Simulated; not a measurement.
# Cu8Ba2S6Se, LDA: a self-consistent calculation at fixed positions

Program: an electronic-structure code (development build), plane waves with its own PAW datasets. The cell is a crystal's, with a point defect. It was generated, and needn't be a real material.

## Input

Lengths are in Å, energies in eV and positions fractional. Keys for the starting density, mixing and convergence are left out.

```yaml
crystal:
  lattice:
    - [4.249422, -0.002169, -0.000628]
    - [2.128416, -7.264949, -0.0026]
    - [0.001604, -0.003422, -10.874846]
  atoms:
    - { symbol: Cu, position: [0.107725, 0.779213, 0.470036] }
    - { symbol: Cu, position: [0.898649, 0.217187, 0.96966] }
    - { symbol: Cu, position: [0.897888, 0.209678, 0.529209] }
    - { symbol: Cu, position: [0.115787, 0.779898, 0.031831] }
    - { symbol: Ba, position: [0.252517, 0.507362, 0.75059] }
    - { symbol: Ba, position: [0.755969, 0.49262, 0.249323] }
    - { symbol: S, position: [0.067504, 0.860919, 0.253064] }
    - { symbol: S, position: [0.932642, 0.138071, 0.751935] }
    - { symbol: S, position: [0.652582, 0.701419, 0.551921] }
    - { symbol: S, position: [0.351895, 0.302563, 0.052779] }
    - { symbol: S, position: [0.355692, 0.298197, 0.446193] }
    - { symbol: S, position: [0.649834, 0.70181, 0.945245] }
    - { symbol: Cu, position: [0.490032, 0.003769, 0.626126] }
    - { symbol: Cu, position: [0.502412, 0.994833, 0.12879] }
    - { symbol: Cu, position: [0.497607, 0.990044, 0.373033] }
    - { symbol: Cu, position: [0.502234, 0.008305, 0.871817] }
    - { symbol: Se, position: [0.989682, 0.915774, 0.688005] }
kpoints:
  mp_grid: { grid: [5, 3, 2], shift: [0.5, 0.5, 0.0] }
magnetization:
  spin_polarized: false
scf:
  occupations: { method: fermi_dirac }
  lower_state_search: "off"
hamiltonian:
  pseudopotentials: { kind: paw }
  xc: lda
basis:
  ecutwfc: 420
```

## Result

- Free energy: -74607.8197 eV per cell, -4388.6953 eV per atom (its zero depends on the PAW datasets)
- Energy extrapolated to zero smearing: -74607.7543 eV per cell
- Valence electrons: 224
- k-points at the start of the run: 16
- Spin: not polarised

Electrons near each atom are the smooth valence density's integral over a sphere (radii in Å: Cu 1.40, Ba 1.40, S 1.32, Se 1.40). The spheres may overlap, only waves up to 11 Å⁻¹ are summed, and the values aren't ionic charges.

| Atom | Electrons |
|---|---|
| Cu 1 | 18.57 |
| Cu 2 | 18.45 |
| Cu 3 | 18.47 |
| Cu 4 | 18.41 |
| Ba 5 | 7.35 |
| Ba 6 | 7.32 |
| S 7 | 5.23 |
| S 8 | 6.24 |
| S 9 | 5.34 |
| S 10 | 5.28 |
| S 11 | 5.27 |
| S 12 | 5.27 |
| Cu 13 | 18.92 |
| Cu 14 | 18.30 |
| Cu 15 | 18.34 |
| Cu 16 | 18.39 |
| Se 17 | 16.20 |

Long-wave Fourier components of the smooth valence density, as its integral over the cell times exp(-iG·r), in electrons:

| h k l | d, Å | Re | Im |
|---|---|---|---|
| 0 0 1 | 10.875 | -6.25 | 13.9 |
| 0 1 0 | 7.264 | 84.0 | 8.28 |
| 0 1 1 | 6.042 | 3.23 | 7.76 |
| 0 1 -1 | 6.039 | -15.0 | -15.4 |
| 0 0 2 | 5.437 | 44.1 | -9.49 |
| 0 1 2 | 4.354 | 9.72 | -12.7 |
| 0 1 -2 | 4.352 | -0.55 | 3.41 |
| 1 1 0 | 4.080 | -6.19 | 5.86 |
| 1 0 0 | 4.077 | -3.57 | -1.50 |
| 1 1 1 | 3.820 | -6.50 | 7.32 |
| 1 1 -1 | 3.819 | -0.78 | -11.6 |
| 1 0 1 | 3.818 | -9.74 | 11.4 |
| 1 0 -1 | 3.818 | -0.17 | -11.2 |
| 0 2 0 | 3.632 | 7.81 | 8.69 |

This state isn't known to be the ground state.
